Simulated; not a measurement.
# O8Si15B, r2SCAN: a self-consistent calculation at fixed positions

Program: an electronic-structure code (development build), plane waves with its own PAW datasets. The cell is a crystal's, with a point defect. It was generated, and needn't be a real material.

## Input

Lengths are in Å, energies in eV and positions fractional. Keys for the starting density, mixing and convergence are left out.

```yaml
crystal:
  lattice:
    - [3.512781, 6.945893, 0.00328]
    - [6.982101, 0.02173, -0.016384]
    - [1.76574, 1.728839, -6.277521]
  atoms:
    - { symbol: O, position: [0.020991, 0.010006, 0.014498] }
    - { symbol: O, position: [0.998909, 0.52645, 0.001469] }
    - { symbol: O, position: [0.471812, 0.272194, 0.022703] }
    - { symbol: O, position: [0.47812, 0.780093, 0.00601] }
    - { symbol: O, position: [0.373415, 0.493557, 0.482315] }
    - { symbol: O, position: [0.37819, 0.927117, 0.490222] }
    - { symbol: O, position: [0.882607, 0.175916, 0.52096] }
    - { symbol: O, position: [0.835454, 0.690565, 0.515715] }
    - { symbol: Si, position: [0.177279, 0.107899, 0.204054] }
    - { symbol: Si, position: [0.218036, 0.622034, 0.179356] }
    - { symbol: Si, position: [0.727256, 0.333001, 0.172275] }
    - { symbol: Si, position: [0.653713, 0.853159, 0.225093] }
    - { symbol: B, position: [0.1151, 0.296276, 0.650327] }
    - { symbol: Si, position: [0.106315, 0.769743, 0.684614] }
    - { symbol: Si, position: [0.573321, 0.086062, 0.69734] }
    - { symbol: Si, position: [0.567765, 0.543443, 0.70561] }
    - { symbol: Si, position: [0.133908, 0.363928, 0.311897] }
    - { symbol: Si, position: [0.193501, 0.82269, 0.345976] }
    - { symbol: Si, position: [0.675367, 0.095131, 0.305196] }
    - { symbol: Si, position: [0.701149, 0.560233, 0.315304] }
    - { symbol: Si, position: [0.318621, 0.121984, 0.788432] }
    - { symbol: Si, position: [0.281969, 0.627687, 0.854823] }
    - { symbol: Si, position: [0.830853, 0.411392, 0.823435] }
    - { symbol: Si, position: [0.798112, 0.892481, 0.794688] }
kpoints:
  mp_grid: { grid: [3, 3, 3], shift: [0.5, 0.5, 0.5] }
magnetization:
  spin_polarized: false
scf:
  occupations: { method: fermi_dirac }
  lower_state_search: "off"
hamiltonian:
  pseudopotentials: { kind: paw }
  xc: r2scan
basis:
  ecutwfc: 500
```

## Result

- Free energy: -14240.1157 eV per cell, -593.3382 eV per atom (its zero depends on the PAW datasets)
- Energy extrapolated to zero smearing: -14239.9862 eV per cell
- Valence electrons: 111
- k-points at the start of the run: 14
- Spin: not polarised

Electrons near each atom are the smooth valence density's integral over a sphere (radii in Å: O 0.95, Si 1.40, B 1.15). The spheres may overlap, only waves up to 11 Å⁻¹ are summed, and the values aren't ionic charges.

| Atom | Electrons |
|---|---|
| O 1 | 5.42 |
| O 2 | 5.47 |
| O 3 | 5.44 |
| O 4 | 5.44 |
| O 5 | 5.47 |
| O 6 | 5.48 |
| O 7 | 5.44 |
| O 8 | 5.45 |
| Si 9 | 3.92 |
| Si 10 | 4.19 |
| Si 11 | 4.32 |
| Si 12 | 3.96 |
| B 13 | 2.83 |
| Si 14 | 4.22 |
| Si 15 | 4.31 |
| Si 16 | 3.70 |
| Si 17 | 3.89 |
| Si 18 | 4.37 |
| Si 19 | 4.05 |
| Si 20 | 4.09 |
| Si 21 | 3.95 |
| Si 22 | 4.44 |
| Si 23 | 3.63 |
| Si 24 | 3.83 |

Long-wave Fourier components of the smooth valence density, as its integral over the cell times exp(-iG·r), in electrons:

| h k l | d, Å | Re | Im |
|---|---|---|---|
| 1 0 0 | 6.690 | -0.96 | -2.66 |
| 0 0 1 | 6.276 | -0.80 | -1.88 |
| 0 1 0 | 6.169 | -0.99 | 3.01 |
| 1 1 0 | 5.852 | 1.43 | -2.36 |
| 1 0 1 | 5.331 | -0.31 | -1.73 |
| 1 1 1 | 5.314 | -2.40 | 0.45 |
| 0 1 1 | 4.713 | -1.27 | -1.46 |
| 0 1 -1 | 4.142 | -0.25 | -1.58 |
| 1 0 -1 | 4.073 | 1.33 | -3.34 |
| 1 -1 0 | 3.834 | -2.38 | 1.95 |
| 2 1 1 | 3.767 | 0.63 | 0.80 |
| 1 1 -1 | 3.682 | 0.39 | 3.18 |
| 2 1 0 | 3.608 | 0.83 | -4.76 |
| 1 -1 1 | 3.380 | -0.83 | -2.88 |

This state isn't known to be the ground state.
